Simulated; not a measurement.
# Cr6S6, PBE: a self-consistent calculation at fixed positions

Program: an electronic-structure code (development build), plane waves with its own PAW datasets. The system is an isolated atom, molecule or cluster in a periodic box.

## Input

Lengths are in Å, energies in eV and positions fractional. Keys for the starting density, mixing and convergence are left out.

```yaml
crystal:
  lattice:
    - [15.720434, 0.0, 0.0]
    - [0.0, 15.46914, 0.0]
    - [0.0, 0.0, 15.703446]
  atoms:
    - { symbol: Cr, position: [0.514795759, 0.499886639, 0.501842847], spin: 3 }
    - { symbol: S, position: [0.511111991, 0.502960444, 0.350444175] }
    - { symbol: S, position: [0.661485754, 0.516578766, 0.510077271] }
    - { symbol: S, position: [0.536652954, 0.351371147, 0.508046918] }
    - { symbol: S, position: [0.36760142, 0.47865373, 0.488475406] }
    - { symbol: Cr, position: [0.338514246, 0.631816974, 0.494844243], spin: 3 }
    - { symbol: Cr, position: [0.657877895, 0.523016439, 0.661119558], spin: 3 }
    - { symbol: Cr, position: [0.533431467, 0.344013349, 0.650685621], spin: 3 }
    - { symbol: S, position: [0.515212627, 0.493799559, 0.643464786] }
    - { symbol: S, position: [0.485030186, 0.645157566, 0.494753248] }
    - { symbol: Cr, position: [0.362745309, 0.472173672, 0.338880442], spin: 3 }
    - { symbol: Cr, position: [0.497653741, 0.655986651, 0.350115699], spin: 3 }
kpoints:
  mp_grid: { grid: [1, 1, 1], shift: [0.0, 0.0, 0.0] }
magnetization:
  spin_polarized: true
scf:
  occupations: { method: gaussian, width: 0.1332 }
hamiltonian:
  pseudopotentials: { kind: paw }
  xc: pbe
basis:
  ecutwfc: 420
```

## Result

- Free energy: -25671.1841 eV per cell, -2139.2653 eV per atom (its zero depends on the PAW datasets)
- Energy extrapolated to zero smearing: -25671.1297 eV per cell
- Valence electrons: 120
- k-points at the start of the run: 1
- Spin: collinear
- Total spin moment of the cell: about 24.0 μB

Electrons near each atom are the smooth valence density's integral over a sphere (radii in Å: Cr 1.40, S 1.32). The spheres may overlap, only waves up to 11 Å⁻¹ are summed, and the values aren't ionic charges. The spin moments are the program's own, from other spheres that don't overlap.

| Atom | Electrons | Spin moment, μB |
|---|---|---|
| Cr 1 | 13.80 | 2.32 |
| S 2 | 5.34 | -0.15 |
| S 3 | 5.25 | -0.15 |
| S 4 | 5.31 | -0.15 |
| S 5 | 5.36 | -0.15 |
| Cr 6 | 12.99 | 3.51 |
| Cr 7 | 12.99 | 3.37 |
| Cr 8 | 13.07 | 3.24 |
| S 9 | 5.46 | -0.15 |
| S 10 | 5.45 | -0.13 |
| Cr 11 | 12.96 | 3.54 |
| Cr 12 | 13.02 | 3.45 |

Long-wave Fourier components of the smooth valence density, as its integral over the cell times exp(-iG·r), in electrons:

| h k l | d, Å | Re | Im |
|---|---|---|---|
| 1 0 0 | 15.720 | -94.7 | -4.03 |
| 0 0 1 | 15.703 | -88.8 | -0.40 |
| 0 1 0 | 15.469 | -95.7 | 9.14 |
| 1 0 1 | 11.110 | 48.3 | 7.51 |
| 1 0 -1 | 11.110 | 91.3 | 4.29 |
| 1 1 0 | 11.026 | 81.7 | -2.89 |
| 1 -1 0 | 11.026 | 66.0 | 6.48 |
| 0 1 1 | 11.020 | 85.7 | -8.99 |
| 0 1 -1 | 11.020 | 55.5 | -9.46 |
| 1 1 1 | 9.024 | -59.0 | 1.73 |
| 1 1 -1 | 9.024 | -66.6 | 1.38 |
| 1 -1 1 | 9.024 | -10.8 | -11.0 |
| 1 -1 -1 | 9.024 | -82.0 | -5.03 |
| 2 0 0 | 7.860 | 42.6 | 2.62 |

This state isn't known to be the ground state.
